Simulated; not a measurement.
# Te2Tb2, r2SCAN: a self-consistent calculation at fixed positions

Program: an electronic-structure code (development build), plane waves with its own PAW datasets. The cell is a known structure type with other elements put in, at an estimated volume. It was generated, and needn't be a real material.

## Input

Lengths are in Å, energies in eV and positions fractional. Keys for the starting density, mixing and convergence are left out.

```yaml
crystal:
  lattice:
    - [3.23163223, 6.46326447, 3.23163223]
    - [3.23163223, 0.0, 3.23163223]
    - [-3.23163223, 0.0, 3.23163223]
  atoms:
    - { symbol: Te, position: [0.25, 0.25, 0.0] }
    - { symbol: Te, position: [0.75, 0.25, 0.5] }
    - { symbol: Tb, position: [0.0, 0.0, 0.0] }
    - { symbol: Tb, position: [0.5, 0.0, 0.5] }
kpoints:
  mp_grid: { grid: [3, 5, 4], shift: [0.0, 0.5, 0.5] }
magnetization:
  spin_polarized: true
scf:
  occupations: { method: fermi_dirac }
hamiltonian:
  pseudopotentials: { kind: paw }
  xc: r2scan
basis:
  ecutwfc: 500
```

## Result

- Free energy: -33907.0937 eV per cell, -8476.7734 eV per atom (its zero depends on the PAW datasets)
- Energy extrapolated to zero smearing: -33906.9947 eV per cell
- Valence electrons: 70
- k-points at the start of the run: 16
- Spin: collinear
- Total spin moment of the cell: about 12.0 μB

Electrons near each atom are the smooth valence density's integral over a sphere (radii in Å: Te 1.40, Tb 1.40). The spheres may overlap, only waves up to 11 Å⁻¹ are summed, and the values aren't ionic charges. The spin moments are the program's own, from other spheres that don't overlap.

| Atom | Electrons | Spin moment, μB |
|---|---|---|
| Te 1 | 14.48 | -0.04 |
| Te 2 | 14.48 | -0.04 |
| Tb 3 | 16.91 | 5.82 |
| Tb 4 | 16.91 | 5.82 |

Long-wave Fourier components of the smooth valence density, as the integral over the cell of the density times exp(-iG·r), in electrons:

| h k l | d, Å | Re | Im |
|---|---|---|---|
| 0 1 0 | 3.732 | 26.7 | -22.3 |
| 1 0 1 | 3.732 | 26.7 | -22.3 |
| 1 0 -1 | 3.732 | 26.7 | -22.3 |
| 2 1 0 | 3.732 | 26.7 | 22.3 |
| 2 0 0 | 3.232 | 4.21 | 0.00 |
| 1 1 1 | 3.232 | 4.21 | 0.00 |
| 1 1 -1 | 3.232 | 4.21 | 0.00 |
| 3 1 1 | 2.285 | 32.3 | 0.00 |
| 1 -1 1 | 2.285 | 32.3 | 0.00 |
| 1 -1 -1 | 2.285 | 32.3 | 0.00 |
| 3 1 -1 | 2.285 | 32.3 | 0.00 |
| 0 0 2 | 2.285 | 32.3 | 0.00 |
| 2 2 0 | 2.285 | 32.3 | 0.00 |
| 2 -1 0 | 1.949 | 14.8 | -11.4 |

This state isn't known to be the ground state. An open f shell has many self-consistent states, and a run often ends in a higher one.
